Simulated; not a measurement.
# Na2Sc2Te4, PBE: a self-consistent calculation at fixed positions

Program: an electronic-structure code (development build), plane waves with its own PAW datasets. The cell is strained, with displaced atoms. It was generated, and needn't be a real material.

## Input

Lengths are in Å, energies in eV and positions fractional. Keys for the starting density, mixing and convergence are left out.

```yaml
crystal:
  lattice:
    - [6.127842, 3.813208, -0.2228]
    - [-1.96976, 3.687021, 0.087623]
    - [1.766454, 1.29165, 7.358054]
  atoms:
    - { symbol: Na, position: [0.988032, 0.007223, 0.985699] }
    - { symbol: Na, position: [0.516954, 0.46467, 0.021629] }
    - { symbol: Sc, position: [0.008803, 0.502071, 0.52171] }
    - { symbol: Sc, position: [0.469436, 0.009938, 0.46377] }
    - { symbol: Te, position: [0.268577, 0.494728, 0.739392] }
    - { symbol: Te, position: [0.733436, 0.943696, 0.746835] }
    - { symbol: Te, position: [0.217982, 0.015892, 0.282096] }
    - { symbol: Te, position: [0.734449, 0.489816, 0.247278] }
kpoints:
  mp_grid: { grid: [3, 4, 3], shift: [0.5, 0.5, 0.5] }
magnetization:
  spin_polarized: false
scf:
  occupations: { method: fermi_dirac }
  lower_state_search: "off"
hamiltonian:
  pseudopotentials: { kind: paw }
  xc: pbe
basis:
  ecutwfc: 420
```

## Result

- Free energy: -35172.6168 eV per cell, -4396.5771 eV per atom (its zero depends on the PAW datasets)
- Energy extrapolated to zero smearing: -35172.6141 eV per cell
- Valence electrons: 104
- k-points at the start of the run: 18
- Spin: not polarised

Electrons near each atom are the smooth valence density's integral over a sphere (radii in Å: Na 1.40, Sc 1.40, Te 1.40). The spheres may overlap, only waves up to 11 Å⁻¹ are summed, and the values aren't ionic charges.

| Atom | Electrons |
|---|---|
| Na 1 | 8.29 |
| Na 2 | 8.38 |
| Sc 3 | 9.39 |
| Sc 4 | 9.47 |
| Te 5 | 14.21 |
| Te 6 | 14.18 |
| Te 7 | 14.32 |
| Te 8 | 14.22 |

Long-wave Fourier components of the smooth valence density, as its integral over the cell times exp(-iG·r), in electrons:

| h k l | d, Å | Re | Im |
|---|---|---|---|
| 0 0 1 | 7.416 | -6.47 | -0.94 |
| 1 0 0 | 6.974 | -1.53 | -0.52 |
| 1 0 1 | 5.871 | -0.47 | 7.99 |
| 1 0 -1 | 4.542 | -0.77 | 5.90 |
| 0 1 0 | 4.168 | -0.60 | -0.58 |
| 0 0 2 | 3.708 | -16.0 | 2.67 |
| 0 1 1 | 3.705 | -7.16 | -2.85 |
| 1 0 2 | 3.680 | 6.45 | -2.37 |
| 1 1 0 | 3.662 | -1.29 | -0.40 |
| 0 1 -1 | 3.566 | 3.94 | 0.05 |
| 1 1 1 | 3.533 | -14.0 | -3.88 |
| 2 0 1 | 3.514 | -2.86 | -3.09 |
| 1 -1 0 | 3.499 | 7.57 | -2.92 |
| 2 0 0 | 3.487 | -13.8 | -4.57 |

This state isn't known to be the ground state.
